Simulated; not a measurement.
# F6PdZn, r2SCAN with spin-orbit coupling: a self-consistent calculation at fixed positions

Program: an electronic-structure code (development build), plane waves with its own PAW datasets. The cell is strained, with displaced atoms. It was generated, and needn't be a real material.

## Input

Lengths are in Å, energies in eV and positions fractional. Keys for the starting density, mixing and convergence are left out.

```yaml
crystal:
  lattice:
    - [2.59351, 4.376293, 0.004708]
    - [-2.553912, 4.353431, -0.000507]
    - [-0.008392, -2.907672, 4.594577]
  atoms:
    - { symbol: F, position: [0.23217, 0.6287, 0.775175] }
    - { symbol: F, position: [0.861916, 0.240778, 0.716594] }
    - { symbol: F, position: [0.620614, 0.895594, 0.738819] }
    - { symbol: F, position: [0.657166, 0.411298, 0.213386] }
    - { symbol: F, position: [0.048683, 0.793524, 0.224419] }
    - { symbol: F, position: [0.369195, 0.072968, 0.238241] }
    - { symbol: Pd, position: [0.027693, 0.960625, 0.979999] }
    - { symbol: Zn, position: [0.516877, 0.518081, 0.512338] }
kpoints:
  mp_grid: { grid: [4, 4, 4], shift: [0.5, 0.0, 0.0] }
magnetization:
  noncollinear: true
  spin_orbit: true
scf:
  occupations: { method: fermi_dirac }
hamiltonian:
  pseudopotentials: { kind: paw_fr }
  xc: r2scan
basis:
  ecutwfc: 500
```

## Result

- Free energy: -15155.4220 eV per cell, -1894.4278 eV per atom (its zero depends on the PAW datasets)
- Energy extrapolated to zero smearing: -15155.4220 eV per cell
- Valence electrons: 72
- k-points at the start of the run: 32
- Spin: spinor wavefunctions, with every site's spin moment under 0.01 μB

Electrons near each atom are the smooth valence density's integral over a sphere (radii in Å: F 0.96, Pd 1.40, Zn 1.40). The spheres may overlap, only waves up to 11 Å⁻¹ are summed, and the values aren't ionic charges.

| Atom | Electrons |
|---|---|
| F 1 | 6.88 |
| F 2 | 6.72 |
| F 3 | 6.74 |
| F 4 | 6.72 |
| F 5 | 6.72 |
| F 6 | 6.75 |
| Pd 7 | 18.54 |
| Zn 8 | 11.76 |

Long-wave Fourier components of the smooth valence density, as its integral over the cell times exp(-iG·r), in electrons:

| h k l | d, Å | Re | Im |
|---|---|---|---|
| 0 0 1 | 4.596 | 6.53 | 2.51 |
| 1 0 0 | 4.239 | 2.43 | 0.42 |
| 0 1 0 | 4.205 | 6.77 | 6.36 |
| 1 1 -1 | 4.160 | 6.91 | 2.74 |
| 1 0 -1 | 3.736 | 24.9 | -7.59 |
| 0 1 -1 | 3.721 | 22.4 | 3.84 |
| 1 1 0 | 3.689 | 27.4 | 0.82 |
| 1 0 1 | 2.728 | 14.3 | -1.86 |
| 0 1 1 | 2.716 | 14.3 | 2.92 |
| 1 1 -2 | 2.704 | 16.4 | -1.94 |
| 1 -1 0 | 2.574 | 7.02 | -7.38 |
| 2 1 -1 | 2.543 | -0.73 | -9.68 |
| 1 2 -1 | 2.523 | 4.68 | 0.32 |
| 1 0 -2 | 2.342 | -1.77 | -4.53 |

This state isn't known to be the ground state.
